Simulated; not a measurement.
# Y4Si8, r2SCAN: a self-consistent calculation at fixed positions

Program: an electronic-structure code (development build), plane waves with its own PAW datasets. The cell is disordered. It was generated, and needn't be a real material.

## Input

Lengths are in Å, energies in eV and positions fractional. Keys for the starting density, mixing and convergence are left out.

```yaml
crystal:
  lattice:
    - [5.873642, -1.565426, -1.228993]
    - [0.015598, 6.909519, -0.526161]
    - [-0.555264, -0.991056, 5.899829]
  atoms:
    - { symbol: "Y", position: [0.797568, 0.031602, 0.628604] }
    - { symbol: "Y", position: [0.486904, 0.25375, 0.318126] }
    - { symbol: "Y", position: [0.20385, 0.846577, 0.42409] }
    - { symbol: "Y", position: [0.629374, 0.867024, 0.039849] }
    - { symbol: Si, position: [0.383539, 0.572273, 0.601419] }
    - { symbol: Si, position: [0.495655, 0.165435, 0.848945] }
    - { symbol: Si, position: [0.805348, 0.457236, 0.914642] }
    - { symbol: Si, position: [0.023237, 0.606936, 0.700426] }
    - { symbol: Si, position: [0.740391, 0.636986, 0.337499] }
    - { symbol: Si, position: [0.214014, 0.256629, 0.61967] }
    - { symbol: Si, position: [0.293338, 0.507084, 0.076629] }
    - { symbol: Si, position: [0.080052, 0.942838, 0.999246] }
kpoints:
  mp_grid: { grid: [3, 3, 3], shift: [0.5, 0.5, 0.5] }
magnetization:
  spin_polarized: false
scf:
  occupations: { method: cold, width: 0.0177 }
  lower_state_search: "off"
hamiltonian:
  pseudopotentials: { kind: paw }
  xc: r2scan
basis:
  ecutwfc: 500
```

## Result

- Free energy: -20549.6757 eV per cell, -1712.4730 eV per atom (its zero depends on the PAW datasets)
- Energy extrapolated to zero smearing: -20549.6759 eV per cell
- Valence electrons: 76
- k-points at the start of the run: 14
- Spin: not polarised

Electrons near each atom are the smooth valence density's integral over a sphere (radii in Å: Y 1.40, Si 1.40). The spheres may overlap, only waves up to 11 Å⁻¹ are summed, and the values aren't ionic charges.

| Atom | Electrons |
|---|---|
| Y 1 | 9.13 |
| Y 2 | 9.19 |
| Y 3 | 9.14 |
| Y 4 | 9.09 |
| Si 5 | 3.60 |
| Si 6 | 3.77 |
| Si 7 | 3.38 |
| Si 8 | 3.48 |
| Si 9 | 3.51 |
| Si 10 | 3.75 |
| Si 11 | 3.18 |
| Si 12 | 3.41 |

Long-wave Fourier components of the smooth valence density, as its integral over the cell times exp(-iG·r), in electrons:

| h k l | d, Å | Re | Im |
|---|---|---|---|
| 0 1 0 | 6.397 | 11.2 | 3.59 |
| 1 0 0 | 5.723 | -8.58 | 1.68 |
| 0 0 1 | 5.538 | -6.03 | -1.44 |
| 1 -1 0 | 5.127 | 0.22 | -1.91 |
| 0 1 -1 | 5.041 | -3.81 | 1.35 |
| 1 0 -1 | 4.806 | 0.94 | -1.61 |
| 1 1 -1 | 3.864 | -10.4 | -4.52 |
| 1 -1 -1 | 3.821 | 11.6 | 7.37 |
| 1 1 0 | 3.730 | 1.07 | 11.4 |
| 1 -1 1 | 3.707 | -8.53 | 5.29 |
| 0 1 1 | 3.658 | -0.82 | 3.95 |
| 1 0 1 | 3.472 | -8.16 | 13.5 |
| 1 -2 0 | 3.254 | 4.76 | 8.36 |
| 0 2 -1 | 3.245 | -4.22 | -4.88 |

This state isn't known to be the ground state.
